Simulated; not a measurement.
# Ba2Ir4Se4, r2SCAN: a self-consistent calculation at fixed positions

Program: an electronic-structure code (development build), plane waves with its own PAW datasets. The cell is a known structure type with other elements put in, at an estimated volume. It was generated, and needn't be a real material.

## Input

Lengths are in Å, energies in eV and positions fractional. Keys for the starting density, mixing and convergence are left out.

```yaml
crystal:
  lattice:
    - [0.0, 6.37063, 0.0]
    - [6.37063, 0.0, 0.0]
    - [3.185315, 3.185315, -6.374499]
  atoms:
    - { symbol: Ba, position: [0.375, 0.625, 0.75] }
    - { symbol: Ba, position: [0.625, 0.375, 0.25] }
    - { symbol: Ir, position: [0.0, 0.5, 0.5] }
    - { symbol: Ir, position: [0.5, 0.0, 0.0] }
    - { symbol: Ir, position: [0.0, 0.0, 0.5] }
    - { symbol: Ir, position: [0.0, 0.0, 0.0] }
    - { symbol: Se, position: [0.1303, 0.3803, 0.2394] }
    - { symbol: Se, position: [0.3803, 0.1303, 0.7394] }
    - { symbol: Se, position: [0.8697, 0.6197, 0.7606] }
    - { symbol: Se, position: [0.6197, 0.8697, 0.2606] }
kpoints:
  mp_grid: { grid: [3, 3, 3], shift: [0.0, 0.0, 0.0] }
magnetization:
  spin_polarized: false
scf:
  occupations: { method: fermi_dirac, width: 0.0228 }
  lower_state_search: "off"
hamiltonian:
  pseudopotentials: { kind: paw }
  xc: r2scan
basis:
  ecutwfc: 500
```

## Result

- Free energy: -81635.3470 eV per cell, -8163.5347 eV per atom (its zero depends on the PAW datasets)
- Energy extrapolated to zero smearing: -81635.3403 eV per cell
- Valence electrons: 152
- k-points at the start of the run: 6
- Spin: not polarised

Electrons near each atom are the smooth valence density's integral over a sphere (radii in Å: Ba 1.40, Ir 1.40, Se 1.40). The spheres may overlap, only waves up to 11 Å⁻¹ are summed, and the values aren't ionic charges.

| Atom | Electrons |
|---|---|
| Ba 1 | 7.40 |
| Ba 2 | 7.40 |
| Ir 3 | 15.89 |
| Ir 4 | 15.89 |
| Ir 5 | 15.89 |
| Ir 6 | 15.89 |
| Se 7 | 15.49 |
| Se 8 | 15.49 |
| Se 9 | 15.49 |
| Se 10 | 15.49 |

Long-wave Fourier components of the smooth valence density, as its integral over the cell times exp(-iG·r), in electrons:

| h k l | d, Å | Re | Im |
|---|---|---|---|
| 0 1 0 | 5.699 | 17.8 | 0.00 |
| 0 1 1 | 5.699 | 17.8 | 0.00 |
| 1 0 0 | 5.699 | 17.8 | 0.00 |
| 1 0 1 | 5.699 | -17.8 | 0.00 |
| 1 1 0 | 3.679 | -39.3 | 0.00 |
| 1 1 2 | 3.679 | 39.3 | 0.00 |
| 1 -1 1 | 3.679 | 39.3 | 0.00 |
| 1 -1 -1 | 3.679 | -39.3 | 0.00 |
| 0 1 2 | 3.535 | 25.6 | 0.00 |
| 0 1 -1 | 3.535 | 25.6 | 0.00 |
| 1 0 2 | 3.535 | 25.6 | 0.00 |
| 1 0 -1 | 3.535 | -25.6 | 0.00 |
| 0 0 2 | 3.187 | -10.3 | 0.00 |
| 0 2 1 | 3.185 | 52.3 | 0.00 |

This state isn't known to be the ground state.
